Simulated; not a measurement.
# Ni2TbP2, PBE: a self-consistent calculation at fixed positions

Program: an electronic-structure code (development build), plane waves with its own PAW datasets. The cell is disordered. It was generated, and needn't be a real material.

## Input

Lengths are in Å, energies in eV and positions fractional. Keys for the starting density, mixing and convergence are left out.

```yaml
crystal:
  lattice:
    - [5.155582, -0.175876, -0.847617]
    - [-0.343455, 3.463794, 0.689569]
    - [0.10981, -0.545122, 4.332922]
  atoms:
    - { symbol: Ni, position: [0.015449, 0.084728, 0.6609] }
    - { symbol: Ni, position: [0.346322, 0.276374, 0.181963] }
    - { symbol: Tb, position: [0.480995, 0.769156, 0.677835] }
    - { symbol: P, position: [0.987493, 0.55163, 0.987735] }
    - { symbol: P, position: [0.746463, 0.072467, 0.202517] }
kpoints:
  mp_grid: { grid: [4, 5, 4], shift: [0.0, 0.0, 0.5] }
magnetization:
  spin_polarized: false
scf:
  occupations: { method: fermi_dirac }
  lower_state_search: "off"
hamiltonian:
  pseudopotentials: { kind: paw }
  xc: pbe
basis:
  ecutwfc: 420
```

## Result

- Free energy: -23131.4055 eV per cell, -4626.2811 eV per atom (its zero depends on the PAW datasets)
- Energy extrapolated to zero smearing: -23130.9825 eV per cell
- Valence electrons: 65
- k-points at the start of the run: 40
- Spin: not polarised

Electrons near each atom are the smooth valence density's integral over a sphere (radii in Å: Ni 1.38, Tb 1.40, P 1.39). The spheres may overlap, only waves up to 11 Å⁻¹ are summed, and the values aren't ionic charges.

| Atom | Electrons |
|---|---|
| Ni 1 | 17.86 |
| Ni 2 | 17.74 |
| Tb 3 | 17.03 |
| P 4 | 4.86 |
| P 5 | 4.87 |

Long-wave Fourier components of the smooth valence density, as the integral over the cell of the density times exp(-iG·r), in electrons:

| h k l | d, Å | Re | Im |
|---|---|---|---|
| 1 0 0 | 5.122 | -5.18 | -13.0 |
| 0 0 1 | 4.325 | -4.26 | 9.41 |
| 1 0 -1 | 3.525 | 2.87 | -11.2 |
| 0 1 0 | 3.499 | 11.6 | -9.16 |
| 1 0 1 | 3.121 | -9.68 | 5.72 |
| 1 -1 0 | 3.119 | 19.6 | 12.6 |
| 0 1 1 | 2.787 | -25.1 | 5.10 |
| 1 1 0 | 2.703 | 0.32 | -7.65 |
| 1 -1 -1 | 2.684 | 16.0 | -7.33 |
| 0 1 -1 | 2.658 | 7.81 | -17.3 |
| 2 0 0 | 2.561 | 17.7 | 11.8 |
| 1 -1 1 | 2.399 | -17.7 | -11.2 |
| 2 0 -1 | 2.333 | -21.1 | -17.6 |
| 1 1 -1 | 2.321 | -31.4 | -3.79 |

This state isn't known to be the ground state. Spin polarisation was switched off, and a magnetic state may lie much lower.
